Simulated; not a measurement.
# Al6Si2, PBE: a self-consistent calculation at fixed positions

Program: an electronic-structure code (development build), plane waves with its own PAW datasets. The cell is a known structure type with other elements put in, at an estimated volume. It was generated, and needn't be a real material.

## Input

Lengths are in Å, energies in eV and positions fractional. Keys for the starting density, mixing and convergence are left out.

```yaml
crystal:
  lattice:
    - [0.0, 4.00534, 0.0]
    - [4.00534, 0.0, 0.0]
    - [2.00267, 2.00267, -8.654551]
  atoms:
    - { symbol: Al, position: [0.5, 0.0, 0.0] }
    - { symbol: Al, position: [0.0, 0.5, 0.0] }
    - { symbol: Al, position: [0.75, 0.25, 0.5] }
    - { symbol: Al, position: [0.25, 0.75, 0.5] }
    - { symbol: Al, position: [0.37498, 0.37498, 0.25004] }
    - { symbol: Al, position: [0.62502, 0.62502, 0.74996] }
    - { symbol: Si, position: [0.11886, 0.11886, 0.76228] }
    - { symbol: Si, position: [0.88114, 0.88114, 0.23772] }
kpoints:
  mp_grid: { grid: [5, 5, 2], shift: [0.0, 0.0, 0.5] }
magnetization:
  spin_polarized: false
scf:
  occupations: { method: gaussian, width: 0.0104 }
  lower_state_search: "off"
hamiltonian:
  pseudopotentials: { kind: paw }
  xc: pbe
basis:
  ecutwfc: 420
```

## Result

- Free energy: -4495.6243 eV per cell, -561.9530 eV per atom (its zero depends on the PAW datasets)
- Energy extrapolated to zero smearing: -4495.6241 eV per cell
- Valence electrons: 26
- k-points at the start of the run: 15
- Spin: not polarised

Electrons near each atom are the smooth valence density's integral over a sphere (radii in Å: Al 1.40, Si 1.40). The spheres may overlap, only waves up to 11 Å⁻¹ are summed, and the values aren't ionic charges.

| Atom | Electrons |
|---|---|
| Al 1 | 2.06 |
| Al 2 | 2.06 |
| Al 3 | 1.99 |
| Al 4 | 1.99 |
| Al 5 | 2.00 |
| Al 6 | 2.00 |
| Si 7 | 3.15 |
| Si 8 | 3.15 |

Long-wave Fourier components of the smooth valence density, as its integral over the cell times exp(-iG·r), in electrons:

| h k l | d, Å | Re | Im |
|---|---|---|---|
| 0 0 1 | 8.655 | 0.53 | 0.00 |
| 0 0 2 | 4.327 | -1.54 | 0.00 |
| 0 1 0 | 3.902 | 1.19 | 0.00 |
| 0 1 1 | 3.902 | 1.17 | 0.00 |
| 1 0 0 | 3.902 | 1.19 | 0.00 |
| 1 0 1 | 3.902 | 1.17 | 0.00 |
| 0 1 2 | 3.290 | -0.71 | 0.00 |
| 0 1 -1 | 3.290 | -0.70 | 0.00 |
| 1 0 2 | 3.290 | -0.71 | 0.00 |
| 1 0 -1 | 3.290 | -0.70 | 0.00 |
| 0 0 3 | 2.885 | -0.45 | 0.00 |
| 1 1 1 | 2.832 | 1.05 | 0.00 |
| 1 -1 0 | 2.832 | 1.05 | 0.00 |
| 1 1 0 | 2.692 | 0.09 | 0.00 |

This state isn't known to be the ground state.
